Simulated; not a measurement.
# RhCe2In8, a composed functional: a self-consistent calculation at fixed positions

Program: an electronic-structure code (development build), plane waves with its own PAW datasets. The cell is strained, with displaced atoms. It was generated, and needn't be a real material.

## Input

Lengths are in Å, energies in eV and positions fractional. Keys for the starting density, mixing and convergence are left out.

```yaml
crystal:
  lattice:
    - [4.593491, 0.027956, 0.118353]
    - [0.027956, 4.77447, -0.00239]
    - [0.310579, -0.006272, 12.574722]
  atoms:
    - { symbol: Rh, position: [0.006375, 0.001407, 0.999556] }
    - { symbol: Ce, position: [0.000514, 0.999427, 0.30322] }
    - { symbol: Ce, position: [0.989413, 0.997194, 0.698428] }
    - { symbol: In, position: [0.483779, 0.007395, 0.493874] }
    - { symbol: In, position: [0.995089, 0.506442, 0.499139] }
    - { symbol: In, position: [0.500427, 0.007745, 0.124714] }
    - { symbol: In, position: [0.993963, 0.499608, 0.118054] }
    - { symbol: In, position: [0.513612, 0.992732, 0.877941] }
    - { symbol: In, position: [0.991588, 0.497563, 0.880375] }
    - { symbol: In, position: [0.48834, 0.497974, 0.308543] }
    - { symbol: In, position: [0.51271, 0.490536, 0.699087] }
kpoints:
  mp_grid: { grid: [4, 4, 2], shift: [0.0, 0.0, 0.5] }
magnetization:
  spin_polarized: false
scf:
  occupations: { method: fermi_dirac }
  lower_state_search: standard
hamiltonian:
  pseudopotentials: { kind: paw }
  xc: { exchange: r2scan, correlation: pbesol }
basis:
  ecutwfc: 500
```

## Result

- Free energy: -64594.4899 eV per cell, -5872.2264 eV per atom (its zero depends on the PAW datasets)
- Energy extrapolated to zero smearing: -64594.2820 eV per cell
- Valence electrons: 145
- k-points at the start of the run: 16
- Spin: not polarised

Electrons near each atom are the smooth valence density's integral over a sphere (radii in Å: Rh 1.40, Ce 1.40, In 1.40). The spheres may overlap, only waves up to 11 Å⁻¹ are summed, and the values aren't ionic charges.

| Atom | Electrons |
|---|---|
| Rh 1 | 16.29 |
| Ce 2 | 9.34 |
| Ce 3 | 9.33 |
| In 4 | 11.44 |
| In 5 | 11.42 |
| In 6 | 11.50 |
| In 7 | 11.47 |
| In 8 | 11.52 |
| In 9 | 11.48 |
| In 10 | 11.47 |
| In 11 | 11.47 |

Long-wave Fourier components of the smooth valence density, as its integral over the cell times exp(-iG·r), in electrons:

| h k l | d, Å | Re | Im |
|---|---|---|---|
| 0 0 1 | 12.562 | 12.0 | -0.32 |
| 0 0 2 | 6.281 | 7.65 | 2.07 |
| 0 1 0 | 4.774 | 9.58 | -0.96 |
| 1 0 0 | 4.589 | 9.27 | 1.07 |
| 0 1 -1 | 4.465 | 15.5 | 0.57 |
| 0 1 1 | 4.461 | 15.0 | -0.63 |
| 1 0 1 | 4.382 | 13.3 | 1.69 |
| 1 0 -1 | 4.242 | 18.3 | 0.84 |
| 0 0 3 | 4.188 | -2.50 | -2.36 |
| 0 1 -2 | 3.804 | 16.6 | 0.16 |
| 0 1 2 | 3.798 | 14.8 | 0.34 |
| 1 0 2 | 3.798 | 18.1 | -2.51 |
| 1 0 -2 | 3.619 | 17.3 | -0.43 |
| 1 1 0 | 3.328 | -10.9 | -0.10 |

This state isn't known to be the ground state.
